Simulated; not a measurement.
# Ti4W4F16, PBE: a self-consistent calculation at fixed positions

Program: an electronic-structure code (development build), plane waves with its own PAW datasets. The cell is a known structure type with other elements put in, at an estimated volume. It was generated, and needn't be a real material.

## Input

Lengths are in Å, energies in eV and positions fractional. Keys for the starting density, mixing and convergence are left out.

```yaml
crystal:
  lattice:
    - [3.526669, 0.0, 0.0]
    - [1.763335, -7.296088, 0.0]
    - [0.0, 0.0, -10.273656]
  atoms:
    - { symbol: Ti, position: [0.5836, 0.8328, 0.375], spin: 1.0 }
    - { symbol: Ti, position: [0.5836, 0.8328, 0.875], spin: 1.0 }
    - { symbol: Ti, position: [0.4164, 0.1672, 0.125], spin: 1.0 }
    - { symbol: Ti, position: [0.4164, 0.1672, 0.625], spin: 1.0 }
    - { symbol: W, position: [0.1917, 0.6166, 0.125], spin: -1.0 }
    - { symbol: W, position: [0.1917, 0.6166, 0.625], spin: -1.0 }
    - { symbol: W, position: [0.8083, 0.3834, 0.375], spin: -1.0 }
    - { symbol: W, position: [0.8083, 0.3834, 0.875], spin: -1.0 }
    - { symbol: F, position: [0.6691, 0.6618, 0.49425] }
    - { symbol: F, position: [0.6691, 0.6618, 0.99425] }
    - { symbol: F, position: [0.3309, 0.3382, 0.24425] }
    - { symbol: F, position: [0.3309, 0.3382, 0.74425] }
    - { symbol: F, position: [0.3309, 0.3382, 0.00575] }
    - { symbol: F, position: [0.3309, 0.3382, 0.50575] }
    - { symbol: F, position: [0.6691, 0.6618, 0.25575] }
    - { symbol: F, position: [0.6691, 0.6618, 0.75575] }
    - { symbol: F, position: [0.082, 0.836, 0.375] }
    - { symbol: F, position: [0.082, 0.836, 0.875] }
    - { symbol: F, position: [0.918, 0.164, 0.125] }
    - { symbol: F, position: [0.918, 0.164, 0.625] }
    - { symbol: F, position: [0.5, 0.0, 0.0] }
    - { symbol: F, position: [0.5, 0.0, 0.5] }
    - { symbol: F, position: [0.5, 0.0, 0.25] }
    - { symbol: F, position: [0.5, 0.0, 0.75] }
kpoints:
  mp_grid: { grid: [5, 3, 2], shift: [0.5, 0.5, 0.0] }
magnetization:
  spin_polarized: true
scf:
  occupations: { method: gaussian, width: 0.0232 }
hamiltonian:
  pseudopotentials: { kind: paw }
  xc: pbe
basis:
  ecutwfc: 420
```

## Result

- Free energy: -64448.1987 eV per cell, -2685.3416 eV per atom (its zero depends on the PAW datasets)
- Energy extrapolated to zero smearing: -64448.1986 eV per cell
- Valence electrons: 216
- k-points at the start of the run: 16
- Spin: collinear

Electrons near each atom are the smooth valence density's integral over a sphere (radii in Å: Ti 1.40, W 1.40, F 0.96). The spheres may overlap, only waves up to 11 Å⁻¹ are summed, and the values aren't ionic charges. The spin moments are the program's own, from other spheres that don't overlap.

| Atom | Electrons | Spin moment, μB |
|---|---|---|
| Ti 1 | 14.45 | 0.11 |
| Ti 2 | 14.45 | 0.11 |
| Ti 3 | 14.45 | 0.11 |
| Ti 4 | 14.45 | 0.11 |
| W 5 | 12.28 | -1.61 |
| W 6 | 12.28 | -1.61 |
| W 7 | 12.28 | -1.61 |
| W 8 | 12.28 | -1.61 |
| F 9 | 6.87 | -0.05 |
| F 10 | 6.87 | -0.05 |
| F 11 | 6.87 | -0.05 |
| F 12 | 6.87 | -0.05 |
| F 13 | 6.87 | -0.05 |
| F 14 | 6.87 | -0.05 |
| F 15 | 6.87 | -0.05 |
| F 16 | 6.87 | -0.05 |
| F 17 | 6.92 | -0.02 |
| F 18 | 6.92 | -0.02 |
| F 19 | 6.92 | -0.02 |
| F 20 | 6.92 | -0.02 |
| F 21 | 6.91 | -0.02 |
| F 22 | 6.91 | -0.02 |
| F 23 | 6.91 | -0.02 |
| F 24 | 6.91 | -0.02 |

Long-wave Fourier components of the smooth valence density, as its integral over the cell times exp(-iG·r), in electrons:

| h k l | d, Å | Re | Im |
|---|---|---|---|
| 0 1 0 | 7.296 | -2.82 | 0.00 |
| 0 1 2 | 4.200 | -28.9 | 0.00 |
| 0 1 -2 | 4.200 | 28.9 | 0.00 |
| 0 2 0 | 3.648 | -21.4 | 0.00 |
| 1 1 0 | 3.428 | -40.6 | 0.00 |
| 1 0 0 | 3.428 | -40.6 | 0.00 |
| 0 2 2 | 2.974 | -70.0 | 0.00 |
| 0 2 -2 | 2.974 | 70.0 | 0.00 |
| 1 2 0 | 2.855 | -3.86 | 0.00 |
| 1 -1 0 | 2.855 | -3.87 | 0.00 |
| 1 0 2 | 2.851 | -32.5 | 0.00 |
| 1 0 -2 | 2.851 | 32.5 | 0.00 |
| 1 1 2 | 2.851 | 32.5 | 0.00 |
| 1 1 -2 | 2.851 | -32.5 | 0.00 |

This state isn't known to be the ground state.
